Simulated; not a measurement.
# N5AuCa3O2Si4, r2SCAN: a self-consistent calculation at fixed positions

Program: an electronic-structure code (development build), plane waves with its own PAW datasets. The cell is a stack of two films. It was generated, and needn't be a real material.

## Input

Lengths are in Å, energies in eV and positions fractional. Keys for the starting density, mixing and convergence are left out.

```yaml
crystal:
  lattice:
    - [5.003522, 0.043549, -0.112072]
    - [0.041932, 4.757568, -0.042497]
    - [-0.225677, -0.088875, 9.842302]
  atoms:
    - { symbol: "N", position: [0.795549, 0.556996, 0.113072] }
    - { symbol: Au, position: [0.293647, 0.065841, 0.346683] }
    - { symbol: Ca, position: [0.29325, 0.542086, 0.126189] }
    - { symbol: Ca, position: [0.792028, 0.035326, 0.116097] }
    - { symbol: Ca, position: [0.79311, 0.569305, 0.340857] }
    - { symbol: O, position: [0.554926, 0.240825, 0.845534] }
    - { symbol: O, position: [0.795227, 0.73041, 0.62124] }
    - { symbol: Si, position: [0.855086, 0.152307, 0.889464] }
    - { symbol: Si, position: [0.499866, 0.672542, 0.572122] }
    - { symbol: Si, position: [0.341265, 0.146154, 0.717102] }
    - { symbol: Si, position: [0.999115, 0.679911, 0.753781] }
    - { symbol: "N", position: [0.918823, 0.839094, 0.892098] }
    - { symbol: "N", position: [0.426546, 0.31206, 0.563245] }
    - { symbol: "N", position: [0.291558, 0.808883, 0.686743] }
    - { symbol: "N", position: [0.079295, 0.324573, 0.773073] }
kpoints:
  mp_grid: { grid: [4, 4, 2], shift: [0.0, 0.5, 0.5] }
magnetization:
  spin_polarized: false
scf:
  occupations: { method: fermi_dirac }
  lower_state_search: "off"
hamiltonian:
  pseudopotentials: { kind: paw }
  xc: r2scan
total_charge: -1
basis:
  ecutwfc: 500
```

## Result

- Free energy: -24245.7818 eV per cell, -1616.3855 eV per atom (its zero depends on the PAW datasets)
- Energy extrapolated to zero smearing: -24245.7266 eV per cell
- Valence electrons: 103
- k-points at the start of the run: 16
- Spin: not polarised

Electrons near each atom are the smooth valence density's integral over a sphere (radii in Å: N 1.02, Au 1.40, Ca 1.40, O 0.95, Si 1.40). The spheres may overlap, only waves up to 11 Å⁻¹ are summed, and the values aren't ionic charges.

| Atom | Electrons |
|---|---|
| N 1 | 4.75 |
| Au 2 | 17.79 |
| Ca 3 | 8.47 |
| Ca 4 | 8.83 |
| Ca 5 | 8.58 |
| O 6 | 6.00 |
| O 7 | 6.06 |
| Si 8 | 6.25 |
| Si 9 | 5.88 |
| Si 10 | 6.25 |
| Si 11 | 6.35 |
| N 12 | 5.45 |
| N 13 | 5.05 |
| N 14 | 5.49 |
| N 15 | 5.37 |

Long-wave Fourier components of the smooth valence density, as its integral over the cell times exp(-iG·r), in electrons:

| h k l | d, Å | Re | Im |
|---|---|---|---|
| 0 0 1 | 9.834 | -2.16 | -4.89 |
| 1 0 0 | 4.999 | -1.71 | -2.67 |
| 0 0 2 | 4.917 | -14.9 | 0.46 |
| 0 1 0 | 4.756 | 3.88 | -1.00 |
| 1 0 -1 | 4.540 | 12.2 | 9.69 |
| 1 0 1 | 4.377 | 6.62 | 14.4 |
| 0 1 -1 | 4.311 | -1.57 | 0.27 |
| 0 1 1 | 4.253 | -3.48 | -3.85 |
| 1 0 -2 | 3.587 | -9.83 | 6.96 |
| 1 1 0 | 3.475 | -12.0 | 1.19 |
| 0 1 -2 | 3.449 | -14.8 | -11.0 |
| 1 0 2 | 3.429 | 3.59 | 9.11 |
| 1 -1 0 | 3.417 | 8.82 | -17.5 |
| 0 1 2 | 3.389 | 10.4 | 15.0 |

This state isn't known to be the ground state.
